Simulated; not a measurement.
# Na4Mg2PbGe, a composed functional: a self-consistent calculation at fixed positions

Program: an electronic-structure code (development build), plane waves with its own PAW datasets. The cell is a crystal's, with a point defect. It was generated, and needn't be a real material.

## Input

Lengths are in Å, energies in eV and positions fractional. Keys for the starting density, mixing and convergence are left out.

```yaml
crystal:
  lattice:
    - [4.931267, -0.067288, -0.130762]
    - [-2.523907, 4.452552, 0.06975]
    - [-0.26027, 0.010042, 9.56154]
  atoms:
    - { symbol: Na, position: [0.3176, 0.625728, 0.586729] }
    - { symbol: Na, position: [0.612745, 0.283293, 0.074633] }
    - { symbol: Na, position: [0.328595, 0.665269, 0.920505] }
    - { symbol: Na, position: [0.672577, 0.313839, 0.423655] }
    - { symbol: Mg, position: [0.052939, 0.040572, 0.249057] }
    - { symbol: Mg, position: [0.994229, 0.967552, 0.750353] }
    - { symbol: Pb, position: [0.363193, 0.688102, 0.258401] }
    - { symbol: Ge, position: [0.665769, 0.33178, 0.766756] }
kpoints:
  mp_grid: { grid: [4, 4, 2], shift: [0.5, 0.5, 0.0] }
magnetization:
  spin_polarized: false
scf:
  occupations: { method: fermi_dirac, width: 0.0116 }
  lower_state_search: "off"
hamiltonian:
  pseudopotentials: { kind: paw }
  xc: { exchange: { b88: 0.35, slater: 0.65 }, correlation: vwn5 }
basis:
  ecutwfc: 420
```

## Result

- Free energy: -25762.7277 eV per cell, -3220.3410 eV per atom (its zero depends on the PAW datasets)
- Energy extrapolated to zero smearing: -25762.7277 eV per cell
- Valence electrons: 84
- k-points at the start of the run: 16
- Spin: not polarised

Electrons near each atom are the smooth valence density's integral over a sphere (radii in Å: Na 1.40, Mg 1.40, Pb 1.40, Ge 1.40). The spheres may overlap, only waves up to 11 Å⁻¹ are summed, and the values aren't ionic charges.

| Atom | Electrons |
|---|---|
| Na 1 | 8.30 |
| Na 2 | 8.32 |
| Na 3 | 8.30 |
| Na 4 | 8.30 |
| Mg 5 | 8.91 |
| Mg 6 | 8.80 |
| Pb 7 | 12.23 |
| Ge 8 | 12.82 |

Long-wave Fourier components of the smooth valence density, as its integral over the cell times exp(-iG·r), in electrons:

| h k l | d, Å | Re | Im |
|---|---|---|---|
| 0 0 1 | 9.551 | 1.04 | 1.02 |
| 0 0 2 | 4.776 | -22.6 | 3.34 |
| 0 1 0 | 4.418 | -7.49 | -3.50 |
| 1 -1 0 | 4.351 | -9.35 | -1.89 |
| 1 0 0 | 4.253 | -12.6 | -1.95 |
| 1 -1 -1 | 4.033 | -7.42 | -1.76 |
| 0 1 1 | 4.011 | 5.09 | -5.05 |
| 0 1 -1 | 4.008 | -1.08 | 3.38 |
| 1 0 -1 | 3.954 | 5.52 | -1.99 |
| 1 -1 1 | 3.890 | 6.29 | -3.31 |
| 1 0 1 | 3.821 | -10.4 | 1.78 |
| 1 -1 -2 | 3.296 | -14.7 | 5.90 |
| 1 0 -2 | 3.251 | -8.92 | -0.01 |
| 0 1 2 | 3.244 | -12.7 | -1.70 |

This state isn't known to be the ground state.
